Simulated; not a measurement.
# CuN2Br2, a composed functional: a self-consistent calculation at fixed positions

Program: an electronic-structure code (development build), plane waves with its own PAW datasets. The cell is a known structure type with other elements put in, at an estimated volume. It was generated, and needn't be a real material.

## Input

Lengths are in Å, energies in eV and positions fractional. Keys for the starting density, mixing and convergence are left out.

```yaml
crystal:
  lattice:
    - [4.153575, 4.153575, 0.0]
    - [4.153575, -4.153575, 0.0]
    - [0.0, 0.0, -4.012694]
  atoms:
    - { symbol: Cu, position: [0.0, 0.0, 0.0], spin: 1.0 }
    - { symbol: "N", position: [0.25, 0.75, 0.0] }
    - { symbol: "N", position: [0.75, 0.25, 0.0] }
    - { symbol: Br, position: [0.233, 0.233, 0.5] }
    - { symbol: Br, position: [0.767, 0.767, 0.5] }
kpoints:
  mp_grid: { grid: [3, 3, 5], shift: [0, 0, 0] }
magnetization:
  spin_polarized: true
scf:
  occupations: { method: fermi_dirac, width: 0.0101 }
hamiltonian:
  pseudopotentials: { kind: paw }
  xc: { exchange: pbe, correlation: pbe, exx: { coeff: 0.173 } }
basis:
  ecutwfc: 420
```

## Result

- Free energy: -12951.6151 eV per cell, -2590.3230 eV per atom (its zero depends on the PAW datasets)
- Energy extrapolated to zero smearing: -12951.6151 eV per cell
- Valence electrons: 43
- k-points at the start of the run: 12
- Spin: collinear
- Total spin moment of the cell: about 7.0 μB

Electrons near each atom are the smooth valence density's integral over a sphere (radii in Å: Cu 1.40, N 1.02, Br 1.40). The spheres may overlap, only waves up to 11 Å⁻¹ are summed, and the values aren't ionic charges. The spin moments are the program's own, from other spheres that don't overlap.

| Atom | Electrons | Spin moment, μB |
|---|---|---|
| Cu 1 | 18.19 | 0.62 |
| N 2 | 4.14 | 2.07 |
| N 3 | 4.14 | 2.07 |
| Br 4 | 5.90 | 0.45 |
| Br 5 | 5.90 | 0.45 |

Long-wave Fourier components of the smooth valence density, as its integral over the cell times exp(-iG·r), in electrons:

| h k l | d, Å | Re | Im |
|---|---|---|---|
| 0 1 0 | 5.874 | 18.6 | 0.00 |
| 1 0 0 | 5.874 | 18.6 | 0.00 |
| 1 1 0 | 4.154 | 15.3 | 0.00 |
| 1 -1 0 | 4.154 | 17.0 | 0.00 |
| 0 0 1 | 4.013 | 15.1 | 0.00 |
| 0 1 1 | 3.313 | 14.3 | 0.00 |
| 0 1 -1 | 3.313 | 14.3 | 0.00 |
| 1 0 1 | 3.313 | 14.3 | 0.00 |
| 1 0 -1 | 3.313 | 14.3 | 0.00 |
| 0 2 0 | 2.937 | 2.89 | 0.00 |
| 2 0 0 | 2.937 | 2.89 | 0.00 |
| 1 1 1 | 2.886 | 25.5 | 0.00 |
| 1 1 -1 | 2.886 | 25.5 | 0.00 |
| 1 -1 1 | 2.886 | 2.93 | 0.00 |

This state isn't known to be the ground state.
